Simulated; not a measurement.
# CoSe, r2SCAN: a self-consistent calculation at fixed positions

Program: an electronic-structure code (development build), plane waves with its own PAW datasets. The cell is a known structure type with other elements put in, at an estimated volume. It was generated, and needn't be a real material.

## Input

Lengths are in Å, energies in eV and positions fractional. Keys for the starting density, mixing and convergence are left out.

```yaml
crystal:
  lattice:
    - [0.0, 2.64656772, 2.64656772]
    - [2.64656772, 0.0, 2.64656772]
    - [2.64656772, 2.64656772, 0.0]
  atoms:
    - { symbol: Co, position: [0.0, 0.0, 0.0], spin: 3.0 }
    - { symbol: Se, position: [0.5, 0.5, 0.5] }
kpoints:
  mp_grid: { grid: [6, 6, 6], shift: [0.0, 0.0, 0.0] }
magnetization:
  spin_polarized: true
scf:
  occupations: { method: fermi_dirac }
hamiltonian:
  pseudopotentials: { kind: paw }
  xc: r2scan
basis:
  ecutwfc: 500
```

## Result

- Free energy: -10609.6996 eV per cell, -5304.8498 eV per atom (its zero depends on the PAW datasets)
- Energy extrapolated to zero smearing: -10609.6707 eV per cell
- Valence electrons: 33
- k-points at the start of the run: 112 (the crystal's symmetry wasn't imposed)
- Spin: collinear
- Total spin moment of the cell: about 2.5 μB

Electrons near each atom are the smooth valence density's integral over a sphere (radii in Å: Co 1.39, Se 1.40). The spheres may overlap, only waves up to 11 Å⁻¹ are summed, and the values aren't ionic charges. The spin moments are the program's own, from other spheres that don't overlap.

| Atom | Electrons | Spin moment, μB |
|---|---|---|
| Co 1 | 16.14 | 2.36 |
| Se 2 | 15.19 | 0.07 |

Long-wave Fourier components of the smooth valence density, as the integral over the cell of the density times exp(-iG·r), in electrons:

| h k l | d, Å | Re | Im |
|---|---|---|---|
| 0 0 1 | 3.056 | 1.57 | 0.00 |
| 0 1 0 | 3.056 | 1.55 | 0.00 |
| 1 0 0 | 3.056 | 1.55 | 0.00 |
| 1 1 1 | 3.056 | 1.55 | 0.00 |
| 0 1 1 | 2.647 | 21.6 | 0.00 |
| 1 0 1 | 2.647 | 21.6 | 0.00 |
| 1 1 0 | 2.647 | 21.6 | 0.00 |
| 0 1 -1 | 1.871 | 16.4 | 0.00 |
| 1 0 -1 | 1.871 | 16.4 | 0.00 |
| 1 1 2 | 1.871 | 16.4 | 0.00 |
| 1 2 1 | 1.871 | 16.3 | 0.00 |
| 1 -1 0 | 1.871 | 16.3 | 0.00 |
| 2 1 1 | 1.871 | 16.3 | 0.00 |
| 0 1 2 | 1.596 | 1.70 | 0.00 |

This state isn't known to be the ground state.
